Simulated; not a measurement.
# NiCr2S4, r2SCAN +U: a self-consistent calculation at fixed positions

Program: an electronic-structure code (development build), plane waves with its own PAW datasets. The cell is strained, with displaced atoms. It was generated, and needn't be a real material.

## Input

Lengths are in Å, energies in eV and positions fractional. Keys for the starting density, mixing and convergence are left out.

```yaml
crystal:
  lattice:
    - [0.006757, 3.436457, 0.016852]
    - [5.927156, 0.011735, 0.016591]
    - [-2.873905, 1.685121, -5.62169]
  atoms:
    - { symbol: Ni, position: [0.543553, 0.562993, 0.044247] }
    - { symbol: Cr, position: [0.31803, 0.744875, 0.510503] }
    - { symbol: Cr, position: [0.742971, 0.238151, 0.500306] }
    - { symbol: S, position: [0.881934, 0.464139, 0.223541] }
    - { symbol: S, position: [0.192739, 0.498296, 0.740336] }
    - { symbol: S, position: [0.315113, 0.954278, 0.248348] }
    - { symbol: S, position: [0.695952, 0.069835, 0.755139] }
kpoints:
  mp_grid: { grid: [6, 4, 3], shift: [0.5, 0.0, 0.5] }
magnetization:
  spin_polarized: false
scf:
  occupations: { method: fermi_dirac }
  lower_state_search: "off"
hamiltonian:
  pseudopotentials: { kind: paw }
  xc: r2scan
  hubbard:
    projectors: all-electron-ortho-atomic
    sites:
      - { species: Cr, l: d, u_eff: 4.51 }
      - { species: Ni, l: d, u_eff: 2.57 }
basis:
  ecutwfc: 500
```

## Result

- Free energy: -16225.5125 eV per cell, -2317.9304 eV per atom (its zero depends on the PAW datasets)
- Energy extrapolated to zero smearing: -16225.4419 eV per cell
- Valence electrons: 70
- k-points at the start of the run: 36
- Spin: not polarised

Electrons near each atom are the smooth valence density's integral over a sphere (radii in Å: Ni 1.38, Cr 1.40, S 1.32). The spheres may overlap, only waves up to 11 Å⁻¹ are summed, and the values aren't ionic charges.

| Atom | Electrons |
|---|---|
| Ni 1 | 18.03 |
| Cr 2 | 13.23 |
| Cr 3 | 13.59 |
| S 4 | 5.52 |
| S 5 | 5.53 |
| S 6 | 5.52 |
| S 7 | 5.38 |

Eigenvalues of the Hubbard occupation matrices (for one spin):

- Ni 1 3d: 0.67 0.81 0.96 0.97 0.97
- Cr 2 3d: 0.10 0.19 0.31 0.86 0.96
- Cr 3 3d: 0.12 0.21 0.41 0.77 0.94

Long-wave Fourier components of the smooth valence density, as the integral over the cell of the density times exp(-iG·r), in electrons:

| h k l | d, Å | Re | Im |
|---|---|---|---|
| 0 0 1 | 5.622 | -7.88 | -3.61 |
| 0 1 0 | 5.270 | -14.8 | 4.56 |
| 0 1 -1 | 5.216 | -18.3 | 2.11 |
| 1 0 0 | 3.295 | -17.2 | 4.01 |
| 1 0 1 | 3.277 | -7.43 | 5.89 |
| 0 1 1 | 3.186 | -10.6 | 8.32 |
| 0 1 -2 | 3.150 | -14.1 | -2.73 |
| 1 1 0 | 2.978 | 25.9 | -10.6 |
| 1 -1 1 | 2.967 | 22.7 | -6.22 |
| 0 2 -1 | 2.963 | 25.9 | -3.67 |
| 0 0 2 | 2.811 | 19.9 | -9.21 |
| 1 -1 0 | 2.640 | -8.45 | 6.39 |
| 0 2 0 | 2.635 | -1.13 | -10.5 |
| 1 1 -1 | 2.634 | 2.65 | -4.33 |

This state isn't known to be the ground state. Spin polarisation was switched off, and a magnetic state may lie much lower.
